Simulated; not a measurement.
# Cd4S2O10, r2SCAN: a self-consistent calculation at fixed positions

Program: an electronic-structure code (development build), plane waves with its own PAW datasets. The cell is a known structure type with other elements put in, then strained and with its atoms displaced. It was generated, and needn't be a real material.

## Input

Lengths are in Å, energies in eV and positions fractional. Keys for the starting density, mixing and convergence are left out.

```yaml
crystal:
  lattice:
    - [-0.03633, 5.431461, 0.000777]
    - [6.73591, -2.759625, -0.040538]
    - [3.057601, -0.020604, -6.088341]
  atoms:
    - { symbol: Cd, position: [0.141533, 0.294131, 0.899708] }
    - { symbol: Cd, position: [0.855421, 0.707078, 0.101439] }
    - { symbol: Cd, position: [0.535439, 0.054397, 0.729328] }
    - { symbol: Cd, position: [0.483696, 0.954371, 0.267549] }
    - { symbol: S, position: [0.836191, 0.665011, 0.654298] }
    - { symbol: S, position: [0.167336, 0.346399, 0.347639] }
    - { symbol: O, position: [0.113977, 0.229555, 0.576708] }
    - { symbol: O, position: [0.8859, 0.786086, 0.421695] }
    - { symbol: O, position: [0.058248, 0.704217, 0.753624] }
    - { symbol: O, position: [0.345283, 0.289651, 0.250037] }
    - { symbol: O, position: [0.924951, 0.287747, 0.249368] }
    - { symbol: O, position: [0.639211, 0.717823, 0.74129] }
    - { symbol: O, position: [0.709122, 0.416423, 0.718254] }
    - { symbol: O, position: [0.276334, 0.566195, 0.290297] }
    - { symbol: O, position: [0.234896, 0.99104, 0.002483] }
    - { symbol: O, position: [0.752082, 0.995485, 0.00839] }
kpoints:
  mp_grid: { grid: [4, 3, 3], shift: [0.5, 0.5, 0.0] }
magnetization:
  spin_polarized: false
scf:
  occupations: { method: fermi_dirac }
  lower_state_search: "off"
hamiltonian:
  pseudopotentials: { kind: paw }
  xc: r2scan
basis:
  ecutwfc: 500
```

## Result

- Free energy: -40562.4732 eV per cell, -2535.1546 eV per atom (its zero depends on the PAW datasets)
- Energy extrapolated to zero smearing: -40562.4620 eV per cell
- Valence electrons: 152
- k-points at the start of the run: 18
- Spin: not polarised

Electrons near each atom are the smooth valence density's integral over a sphere (radii in Å: Cd 1.40, S 1.32, O 0.95). The spheres may overlap, only waves up to 11 Å⁻¹ are summed, and the values aren't ionic charges.

| Atom | Electrons |
|---|---|
| Cd 1 | 18.45 |
| Cd 2 | 18.52 |
| Cd 3 | 18.47 |
| Cd 4 | 18.50 |
| S 5 | 10.94 |
| S 6 | 11.63 |
| O 7 | 6.11 |
| O 8 | 6.05 |
| O 9 | 6.12 |
| O 10 | 6.01 |
| O 11 | 5.98 |
| O 12 | 5.97 |
| O 13 | 5.91 |
| O 14 | 6.19 |
| O 15 | 5.64 |
| O 16 | 5.67 |

Long-wave Fourier components of the smooth valence density, as its integral over the cell times exp(-iG·r), in electrons:

| h k l | d, Å | Re | Im |
|---|---|---|---|
| 0 0 1 | 6.070 | 18.0 | -0.52 |
| 0 1 0 | 5.985 | 17.2 | -0.95 |
| 0 1 1 | 5.768 | 16.1 | -0.14 |
| 1 -1 0 | 4.968 | -0.57 | 2.41 |
| 1 0 0 | 4.924 | 1.87 | 2.30 |
| 1 -1 -1 | 4.258 | 4.79 | -0.15 |
| 1 0 1 | 4.230 | 5.94 | -0.28 |
| 0 1 -1 | 3.534 | -9.18 | 1.05 |
| 1 -1 1 | 3.532 | 14.4 | -1.31 |
| 1 0 -1 | 3.516 | 16.4 | 0.15 |
| 1 -2 -1 | 3.425 | -10.3 | 0.03 |
| 0 1 2 | 3.400 | 14.3 | -0.14 |
| 1 1 1 | 3.382 | -8.42 | 0.42 |
| 0 2 1 | 3.356 | 10.1 | -1.73 |

This state isn't known to be the ground state.
